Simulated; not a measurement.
# Au4C6, BLYP: a self-consistent calculation at fixed positions

Program: an electronic-structure code (development build), plane waves with its own PAW datasets. The cell is a known structure type with other elements put in, at an estimated volume. It was generated, and needn't be a real material.

## Input

Lengths are in Å, energies in eV and positions fractional. Keys for the starting density, mixing and convergence are left out.

```yaml
crystal:
  lattice:
    - [5.118857, 0.0, 0.0]
    - [2.559428, -6.303187, 0.0]
    - [1.287415, 0.0, -3.872363]
  atoms:
    - { symbol: Au, position: [0.1086, 0.7828, 0.0] }
    - { symbol: Au, position: [0.8914, 0.2172, 0.0] }
    - { symbol: Au, position: [0.5, 0.5, 0.5] }
    - { symbol: Au, position: [0.0, 0.5, 0.5] }
    - { symbol: C, position: [0.6848, 0.0, 0.526] }
    - { symbol: C, position: [0.3152, 0.0, 0.474] }
    - { symbol: C, position: [0.5526, 0.2422, 0.8188] }
    - { symbol: C, position: [0.2052, 0.2422, 0.1812] }
    - { symbol: C, position: [0.4474, 0.7578, 0.1812] }
    - { symbol: C, position: [0.7948, 0.7578, 0.8188] }
kpoints:
  mp_grid: { grid: [4, 3, 5], shift: [0.0, 0.5, 0.5] }
magnetization:
  spin_polarized: false
scf:
  occupations: { method: fermi_dirac }
  lower_state_search: "off"
hamiltonian:
  pseudopotentials: { kind: paw }
  xc: blyp
basis:
  ecutwfc: 420
```

## Result

- Free energy: -54195.6238 eV per cell, -5419.5624 eV per atom (its zero depends on the PAW datasets)
- Energy extrapolated to zero smearing: -54195.5381 eV per cell
- Valence electrons: 100
- k-points at the start of the run: 31
- Spin: not polarised

Electrons near each atom are the smooth valence density's integral over a sphere (radii in Å: Au 1.40, C 1.06). The spheres may overlap, only waves up to 11 Å⁻¹ are summed, and the values aren't ionic charges.

| Atom | Electrons |
|---|---|
| Au 1 | 18.16 |
| Au 2 | 18.16 |
| Au 3 | 18.32 |
| Au 4 | 18.32 |
| C 5 | 3.33 |
| C 6 | 3.33 |
| C 7 | 3.69 |
| C 8 | 3.69 |
| C 9 | 3.69 |
| C 10 | 3.69 |

Long-wave Fourier components of the smooth valence density, as its integral over the cell times exp(-iG·r), in electrons:

| h k l | d, Å | Re | Im |
|---|---|---|---|
| 0 1 0 | 6.303 | -19.0 | 0.00 |
| 1 1 0 | 4.533 | 16.8 | 0.00 |
| 1 0 0 | 4.533 | 16.8 | 0.00 |
| 0 0 1 | 3.872 | -0.76 | 0.00 |
| 1 1 1 | 3.496 | 14.0 | 0.00 |
| 1 0 1 | 3.496 | 14.0 | 0.00 |
| 0 1 1 | 3.300 | 25.7 | 0.00 |
| 0 1 -1 | 3.300 | 25.7 | 0.00 |
| 1 2 0 | 3.178 | -10.2 | 0.00 |
| 1 -1 0 | 3.178 | -10.2 | 0.00 |
| 0 2 0 | 3.152 | -2.80 | 0.00 |
| 1 2 1 | 2.751 | -3.52 | 0.00 |
| 1 -1 1 | 2.751 | -3.52 | 0.00 |
| 1 0 -1 | 2.591 | 21.0 | 0.00 |

This state isn't known to be the ground state.
